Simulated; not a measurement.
# Ge8Be6, a composed functional: a self-consistent calculation at fixed positions

Program: an electronic-structure code (development build), plane waves with its own PAW datasets. The cell is a known structure type with other elements put in, at an estimated volume. It was generated, and needn't be a real material.

## Input

Lengths are in Å, energies in eV and positions fractional. Keys for the starting density, mixing and convergence are left out.

```yaml
crystal:
  lattice:
    - [-3.613898, 3.613898, 3.613898]
    - [3.613898, -3.613898, 3.613898]
    - [3.613898, 3.613898, -3.613898]
  atoms:
    - { symbol: Ge, position: [0.166, 0.166, 0.166] }
    - { symbol: Ge, position: [0.834, 0.5, 0.0] }
    - { symbol: Ge, position: [0.5, 0.0, 0.334] }
    - { symbol: Ge, position: [0.0, 0.834, 0.5] }
    - { symbol: Ge, position: [0.334, 0.5, 0.0] }
    - { symbol: Ge, position: [0.666, 0.666, 0.666] }
    - { symbol: Ge, position: [0.0, 0.334, 0.5] }
    - { symbol: Ge, position: [0.5, 0.0, 0.834] }
    - { symbol: Be, position: [0.25, 0.625, 0.375] }
    - { symbol: Be, position: [0.375, 0.25, 0.625] }
    - { symbol: Be, position: [0.75, 0.875, 0.125] }
    - { symbol: Be, position: [0.125, 0.75, 0.875] }
    - { symbol: Be, position: [0.625, 0.375, 0.25] }
    - { symbol: Be, position: [0.875, 0.125, 0.75] }
kpoints:
  mp_grid: { grid: [4, 4, 4], shift: [0.5, 0.5, 0.5] }
magnetization:
  spin_polarized: false
scf:
  occupations: { method: cold, width: 0.0306 }
  lower_state_search: "off"
hamiltonian:
  pseudopotentials: { kind: paw }
  xc:
    exchange: { pbe: { weight: 1.0, kappa: 1.089, mu: 0.1093 } }
    correlation: pbe
basis:
  ecutwfc: 420
```

## Result

- Free energy: -34459.2698 eV per cell, -2461.3764 eV per atom (its zero depends on the PAW datasets)
- Energy extrapolated to zero smearing: -34459.2691 eV per cell
- Valence electrons: 124
- k-points at the start of the run: 6
- Spin: not polarised

Electrons near each atom are the smooth valence density's integral over a sphere (radii in Å: Ge 1.40, Be 1.31). The spheres may overlap, only waves up to 11 Å⁻¹ are summed, and the values aren't ionic charges.

| Atom | Electrons |
|---|---|
| Ge 1 | 13.06 |
| Ge 2 | 13.06 |
| Ge 3 | 13.06 |
| Ge 4 | 13.06 |
| Ge 5 | 13.06 |
| Ge 6 | 13.06 |
| Ge 7 | 13.06 |
| Ge 8 | 13.06 |
| Be 9 | 1.99 |
| Be 10 | 1.99 |
| Be 11 | 1.99 |
| Be 12 | 1.99 |
| Be 13 | 1.99 |
| Be 14 | 1.99 |

Long-wave Fourier components of the smooth valence density, as its integral over the cell times exp(-iG·r), in electrons:

| h k l | d, Å | Re | Im |
|---|---|---|---|
| 0 1 1 | 2.951 | -27.5 | -15.2 |
| 0 1 -2 | 2.951 | -27.5 | -15.2 |
| 0 2 -1 | 2.951 | 27.5 | -15.2 |
| 1 0 1 | 2.951 | -27.5 | -15.2 |
| 1 0 -2 | 2.951 | 27.5 | 15.2 |
| 1 1 0 | 2.951 | -27.5 | -15.2 |
| 1 1 -2 | 2.951 | 27.5 | 15.2 |
| 1 -2 0 | 2.951 | -27.5 | -15.2 |
| 1 -2 1 | 2.951 | 27.5 | 15.2 |
| 2 0 -1 | 2.951 | -27.5 | 15.2 |
| 2 -1 0 | 2.951 | 27.5 | -15.2 |
| 2 -1 -1 | 2.951 | 27.5 | -15.2 |
| 0 0 2 | 2.555 | 17.2 | 0.00 |
| 0 2 0 | 2.555 | 17.2 | 0.00 |

This state isn't known to be the ground state.
